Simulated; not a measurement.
# Cu2La2Se2O2, a composed functional: a self-consistent calculation at fixed positions

Program: an electronic-structure code (development build), plane waves with its own PAW datasets. The cell is strained, with displaced atoms. It was generated, and needn't be a real material.

## Input

Lengths are in Å, energies in eV and positions fractional. Keys for the starting density, mixing and convergence are left out.

```yaml
crystal:
  lattice:
    - [4.250253, -0.058014, 0.029436]
    - [-0.058014, 3.990593, -0.016326]
    - [0.063672, -0.035314, 8.763839]
  atoms:
    - { symbol: Cu, position: [0.215738, 0.753871, 0.487347] }
    - { symbol: Cu, position: [0.743563, 0.292921, 0.490859] }
    - { symbol: La, position: [0.237759, 0.238616, 0.148048] }
    - { symbol: La, position: [0.792699, 0.724457, 0.874233] }
    - { symbol: Se, position: [0.29041, 0.28422, 0.652593] }
    - { symbol: Se, position: [0.738757, 0.790535, 0.307815] }
    - { symbol: O, position: [0.330947, 0.733767, 0.998421] }
    - { symbol: O, position: [0.758457, 0.253197, 0.00689] }
kpoints:
  mp_grid: { grid: [4, 5, 2], shift: [0.0, 0.0, 0.5] }
magnetization:
  spin_polarized: false
scf:
  occupations: { method: methfessel_paxton, width: 0.0706 }
  lower_state_search: "off"
hamiltonian:
  pseudopotentials: { kind: paw }
  xc:
    exchange: { pbe: { weight: 1.0, kappa: 0.839, mu: 0.1558 } }
    correlation: lda
basis:
  ecutwfc: 420
```

## Result

- Free energy: -37859.1327 eV per cell, -4732.3916 eV per atom (its zero depends on the PAW datasets)
- Energy extrapolated to zero smearing: -37859.1327 eV per cell
- Valence electrons: 104
- k-points at the start of the run: 20
- Spin: not polarised

Electrons near each atom are the smooth valence density's integral over a sphere (radii in Å: Cu 1.40, La 1.40, Se 1.40, O 0.95). The spheres may overlap, only waves up to 11 Å⁻¹ are summed, and the values aren't ionic charges.

| Atom | Electrons |
|---|---|
| Cu 1 | 18.49 |
| Cu 2 | 18.51 |
| La 3 | 8.26 |
| La 4 | 8.35 |
| Se 5 | 15.18 |
| Se 6 | 15.20 |
| O 7 | 5.73 |
| O 8 | 5.75 |

Long-wave Fourier components of the smooth valence density, as its integral over the cell times exp(-iG·r), in electrons:

| h k l | d, Å | Re | Im |
|---|---|---|---|
| 0 0 1 | 8.763 | -26.6 | -5.33 |
| 0 0 2 | 4.381 | 27.4 | 0.77 |
| 1 0 0 | 4.249 | -1.50 | 1.23 |
| 0 1 0 | 3.989 | -4.62 | 0.39 |
| 1 0 1 | 3.844 | 11.6 | 1.96 |
| 1 0 -1 | 3.802 | -14.7 | 4.56 |
| 0 1 -1 | 3.642 | -9.68 | 8.39 |
| 0 1 1 | 3.620 | 16.1 | -3.11 |
| 1 0 2 | 3.072 | -22.6 | 0.81 |
| 1 0 -2 | 3.029 | 26.1 | -5.70 |
| 0 1 -2 | 2.961 | 20.4 | -5.40 |
| 1 -1 0 | 2.950 | -7.57 | -3.71 |
| 0 1 2 | 2.938 | -31.0 | -0.05 |
| 0 0 3 | 2.921 | -5.84 | 2.89 |

This state isn't known to be the ground state.
